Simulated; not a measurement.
# Fe2Tm6, PBE: a self-consistent calculation at fixed positions

Program: an electronic-structure code (development build), plane waves with its own PAW datasets. The cell is a known structure type with other elements put in, at an estimated volume. It was generated, and needn't be a real material.

## Input

Lengths are in Å, energies in eV and positions fractional. Keys for the starting density, mixing and convergence are left out.

```yaml
crystal:
  lattice:
    - [3.13901513, -5.99419374, 0.0]
    - [0.0, 3.81900914, -5.58560116]
    - [4.15368087, 5.99419374, 0.0]
  atoms:
    - { symbol: Fe, position: [0.105, 0.895, 0.315] }
    - { symbol: Fe, position: [0.605, 0.395, 0.815] }
    - { symbol: Tm, position: [0.292, 0.0, 0.0] }
    - { symbol: Tm, position: [0.0, 0.292, 0.0] }
    - { symbol: Tm, position: [0.708, 0.708, 0.0] }
    - { symbol: Tm, position: [0.208, 0.5, 0.5] }
    - { symbol: Tm, position: [0.792, 0.792, 0.5] }
    - { symbol: Tm, position: [0.5, 0.208, 0.5] }
kpoints:
  mp_grid: { grid: [3, 3, 3], shift: [0.0, 0.0, 0.0] }
magnetization:
  spin_polarized: true
scf:
  occupations: { method: gaussian, width: 0.0587 }
hamiltonian:
  pseudopotentials: { kind: paw }
  xc: pbe
basis:
  ecutwfc: 420
```

## Result

- Free energy: -86427.9821 eV per cell, -10803.4978 eV per atom (its zero depends on the PAW datasets)
- Energy extrapolated to zero smearing: -86427.9505 eV per cell
- Valence electrons: 170
- k-points at the start of the run: 14 (the crystal's symmetry wasn't imposed)
- Spin: collinear
- Total spin moment of the cell: about 9.5 μB

Electrons near each atom are the smooth valence density's integral over a sphere (radii in Å: Fe 1.40, Tm 1.40). The spheres may overlap, only waves up to 11 Å⁻¹ are summed, and the values aren't ionic charges. The spin moments are the program's own, from other spheres that don't overlap.

| Atom | Electrons | Spin moment, μB |
|---|---|---|
| Fe 1 | 15.69 | 1.53 |
| Fe 2 | 15.69 | 1.53 |
| Tm 3 | 20.87 | 1.29 |
| Tm 4 | 20.87 | 1.29 |
| Tm 5 | 20.87 | 1.29 |
| Tm 6 | 20.87 | 1.29 |
| Tm 7 | 20.87 | 1.29 |
| Tm 8 | 20.87 | 1.29 |

Long-wave Fourier components of the smooth valence density, as its integral over the cell times exp(-iG·r), in electrons:

| h k l | d, Å | Re | Im |
|---|---|---|---|
| 1 0 -1 | 4.948 | 25.7 | 27.4 |
| 0 1 1 | 4.948 | 25.7 | -27.4 |
| 1 -1 0 | 4.948 | 25.7 | -27.4 |
| 0 1 -1 | 3.627 | -5.56 | 12.2 |
| 1 -1 -2 | 3.627 | -5.56 | 12.2 |
| 1 0 1 | 3.627 | -5.56 | -12.2 |
| 1 1 0 | 3.383 | -21.9 | 0.00 |
| 2 -1 -1 | 3.383 | -21.9 | 0.00 |
| 1 -2 -1 | 3.383 | -21.9 | 0.00 |
| 0 0 2 | 3.079 | 79.7 | 16.8 |
| 1 1 -1 | 2.965 | -0.05 | -76.1 |
| 2 -1 -2 | 2.965 | 0.05 | 76.1 |
| 1 -2 0 | 2.965 | 0.05 | -76.1 |
| 1 1 1 | 2.965 | 0.05 | -76.1 |

This state isn't known to be the ground state. An open f shell has many self-consistent states, and a run often ends in a higher one.
